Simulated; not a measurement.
# V4Ta2, r2SCAN: a self-consistent calculation at fixed positions

Program: an electronic-structure code (development build), plane waves with its own PAW datasets. The cell is a known structure type with other elements put in, at an estimated volume. It was generated, and needn't be a real material.

## Input

Lengths are in Å, energies in eV and positions fractional. Keys for the starting density, mixing and convergence are left out.

```yaml
crystal:
  lattice:
    - [0.0, 3.755895, 3.755895]
    - [3.755895, 0.0, 3.755895]
    - [3.755895, 3.755895, 0.0]
  atoms:
    - { symbol: V, position: [0.625, 0.625, 0.625] }
    - { symbol: V, position: [0.125, 0.625, 0.625] }
    - { symbol: V, position: [0.625, 0.625, 0.125] }
    - { symbol: V, position: [0.625, 0.125, 0.625] }
    - { symbol: Ta, position: [0.0, 0.0, 0.0] }
    - { symbol: Ta, position: [0.25, 0.25, 0.25] }
kpoints:
  mp_grid: { grid: [4, 4, 4], shift: [0.0, 0.0, 0.0] }
magnetization:
  spin_polarized: false
scf:
  occupations: { method: fermi_dirac }
  lower_state_search: "off"
hamiltonian:
  pseudopotentials: { kind: paw }
  xc: r2scan
basis:
  ecutwfc: 500
```

## Result

- Free energy: -31556.3059 eV per cell, -5259.3843 eV per atom (its zero depends on the PAW datasets)
- Energy extrapolated to zero smearing: -31556.1577 eV per cell
- Valence electrons: 78
- k-points at the start of the run: 8
- Spin: not polarised

Electrons near each atom are the smooth valence density's integral over a sphere (radii in Å: V 1.40, Ta 1.40). The spheres may overlap, only waves up to 11 Å⁻¹ are summed, and the values aren't ionic charges.

| Atom | Electrons |
|---|---|
| V 1 | 12.19 |
| V 2 | 12.19 |
| V 3 | 12.19 |
| V 4 | 12.19 |
| Ta 5 | 10.82 |
| Ta 6 | 10.82 |

Long-wave Fourier components of the smooth valence density, as its integral over the cell times exp(-iG·r), in electrons:

| h k l | d, Å | Re | Im |
|---|---|---|---|
| 0 1 0 | 4.337 | -5.44 | 5.44 |
| 1 0 0 | 4.337 | -5.44 | 5.44 |
| 1 1 1 | 4.337 | -5.44 | -5.44 |
| 0 0 1 | 4.337 | -5.44 | 5.44 |
| 0 1 -1 | 2.656 | 11.0 | 0.00 |
| 1 0 -1 | 2.656 | 11.0 | 0.00 |
| 1 2 1 | 2.656 | 11.0 | 0.00 |
| 1 -1 0 | 2.656 | 11.0 | 0.00 |
| 2 1 1 | 2.656 | 11.0 | 0.00 |
| 1 1 2 | 2.656 | 11.0 | 0.00 |
| 0 2 1 | 2.265 | 13.4 | 13.4 |
| 2 0 1 | 2.265 | 13.4 | 13.4 |
| 1 1 -1 | 2.265 | 13.4 | -13.4 |
| 1 2 0 | 2.265 | 13.4 | 13.4 |

This state isn't known to be the ground state.
